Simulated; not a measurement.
# Cr2O4, r2SCAN: a self-consistent calculation at fixed positions

Program: an electronic-structure code (development build), plane waves with its own PAW datasets. The cell is a known structure type with other elements put in, at an estimated volume. It was generated, and needn't be a real material.

## Input

Lengths are in Å, energies in eV and positions fractional. Keys for the starting density, mixing and convergence are left out.

```yaml
crystal:
  lattice:
    - [4.4338118, 0.0, 0.0]
    - [0.0, 4.4338118, 0.0]
    - [0.0, 0.0, 2.91457362]
  atoms:
    - { symbol: Cr, position: [0.0, 0.0, 0.0], spin: 2.0 }
    - { symbol: Cr, position: [0.5, 0.5, 0.5], spin: 2.0 }
    - { symbol: O, position: [0.304, 0.304, 0.0] }
    - { symbol: O, position: [0.696, 0.696, 0.0] }
    - { symbol: O, position: [0.804, 0.196, 0.5] }
    - { symbol: O, position: [0.196, 0.804, 0.5] }
kpoints:
  mp_grid: { grid: [4, 4, 6], shift: [0.0, 0.0, 0.0] }
magnetization:
  spin_polarized: true
scf:
  occupations: { method: fermi_dirac, width: 0.0561 }
hamiltonian:
  pseudopotentials: { kind: paw }
  xc: r2scan
basis:
  ecutwfc: 500
```

## Result

- Free energy: -9042.4613 eV per cell, -1507.0769 eV per atom (its zero depends on the PAW datasets)
- Energy extrapolated to zero smearing: -9042.4542 eV per cell
- Valence electrons: 52
- k-points at the start of the run: 24
- Spin: collinear
- Total spin moment of the cell: about 4.0 μB

Electrons near each atom are the smooth valence density's integral over a sphere (radii in Å: Cr 1.40, O 0.95). The spheres may overlap, only waves up to 11 Å⁻¹ are summed, and the values aren't ionic charges. The spin moments are the program's own, from other spheres that don't overlap.

| Atom | Electrons | Spin moment, μB |
|---|---|---|
| Cr 1 | 14.64 | 1.86 |
| Cr 2 | 14.64 | 1.86 |
| O 3 | 5.77 | -0.12 |
| O 4 | 5.77 | -0.12 |
| O 5 | 5.77 | -0.12 |
| O 6 | 5.77 | -0.12 |

Long-wave Fourier components of the smooth valence density, as its integral over the cell times exp(-iG·r), in electrons:

| h k l | d, Å | Re | Im |
|---|---|---|---|
| 1 1 0 | 3.135 | 20.9 | 0.00 |
| 1 -1 0 | 3.135 | 20.9 | 0.00 |
| 0 1 1 | 2.436 | 10.7 | 0.00 |
| 0 1 -1 | 2.436 | 10.7 | 0.00 |
| 1 0 1 | 2.436 | 10.7 | 0.00 |
| 1 0 -1 | 2.436 | 10.7 | 0.00 |
| 0 2 0 | 2.217 | 3.89 | 0.00 |
| 2 0 0 | 2.217 | 3.89 | 0.00 |
| 1 1 1 | 2.135 | -11.7 | 0.00 |
| 1 1 -1 | 2.135 | -11.7 | 0.00 |
| 1 -1 1 | 2.135 | 11.7 | 0.00 |
| 1 -1 -1 | 2.135 | 11.7 | 0.00 |
| 1 2 0 | 1.983 | 7.15 | 0.00 |
| 1 -2 0 | 1.983 | -7.15 | 0.00 |

This state isn't known to be the ground state.
